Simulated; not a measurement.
# PtAl2, r2SCANh: a self-consistent calculation at fixed positions

Program: an electronic-structure code (development build), plane waves with its own PAW datasets. The cell is a known structure type with other elements put in, at an estimated volume. It was generated, and needn't be a real material.

## Input

Lengths are in Å, energies in eV and positions fractional. Keys for the starting density, mixing and convergence are left out.

```yaml
crystal:
  lattice:
    - [0.0, 2.922619, 2.922619]
    - [2.922619, 0.0, 2.922619]
    - [2.922619, 2.922619, 0.0]
  atoms:
    - { symbol: Pt, position: [0.0, 0.0, 0.0] }
    - { symbol: Al, position: [0.25, 0.25, 0.25] }
    - { symbol: Al, position: [0.75, 0.75, 0.75] }
kpoints:
  mp_grid: { grid: [3, 3, 3], shift: [0, 0, 0] }
magnetization:
  spin_polarized: false
scf:
  occupations: { method: fermi_dirac }
hamiltonian:
  pseudopotentials: { kind: paw }
  xc: r2scanh
basis:
  ecutwfc: 500
```

## Result

The hybrid ran on the mesh above. Its free energy and density were then corrected to a 5×5×5 mesh, by adding the change that an r2SCAN run showed between the two meshes.

- Free energy: -13618.9617 eV per cell, -4539.6539 eV per atom (its zero depends on the PAW datasets)
- Valence electrons: 24
- k-points at the start of the run: 4
- Spin: not polarised

Electrons near each atom are the smooth valence density's integral over a sphere (radii in Å: Pt 1.40, Al 1.40). The spheres may overlap, only waves up to 11 Å⁻¹ are summed, and the values aren't ionic charges.

| Atom | Electrons |
|---|---|
| Pt 1 | 17.45 |
| Al 2 | 2.37 |
| Al 3 | 2.37 |

Long-wave Fourier components of the smooth valence density, as its integral over the cell times exp(-iG·r), in electrons:

| h k l | d, Å | Re | Im |
|---|---|---|---|
| 1 1 1 | 3.375 | 12.0 | 0.00 |
| 0 1 0 | 3.375 | 12.0 | 0.00 |
| 1 0 0 | 3.375 | 12.0 | 0.00 |
| 0 0 1 | 3.375 | 12.0 | 0.00 |
| 0 1 1 | 2.923 | 9.78 | 0.00 |
| 1 0 1 | 2.923 | 9.78 | 0.00 |
| 1 1 0 | 2.923 | 9.78 | 0.00 |
| 1 2 1 | 2.067 | 6.43 | 0.00 |
| 2 1 1 | 2.067 | 6.43 | 0.00 |
| 0 1 -1 | 2.067 | 6.43 | 0.00 |
| 1 0 -1 | 2.067 | 6.43 | 0.00 |
| 1 1 2 | 2.067 | 6.43 | 0.00 |
| 1 -1 0 | 2.067 | 6.43 | 0.00 |
| 0 2 1 | 1.762 | 4.85 | 0.00 |

This state isn't known to be the ground state.
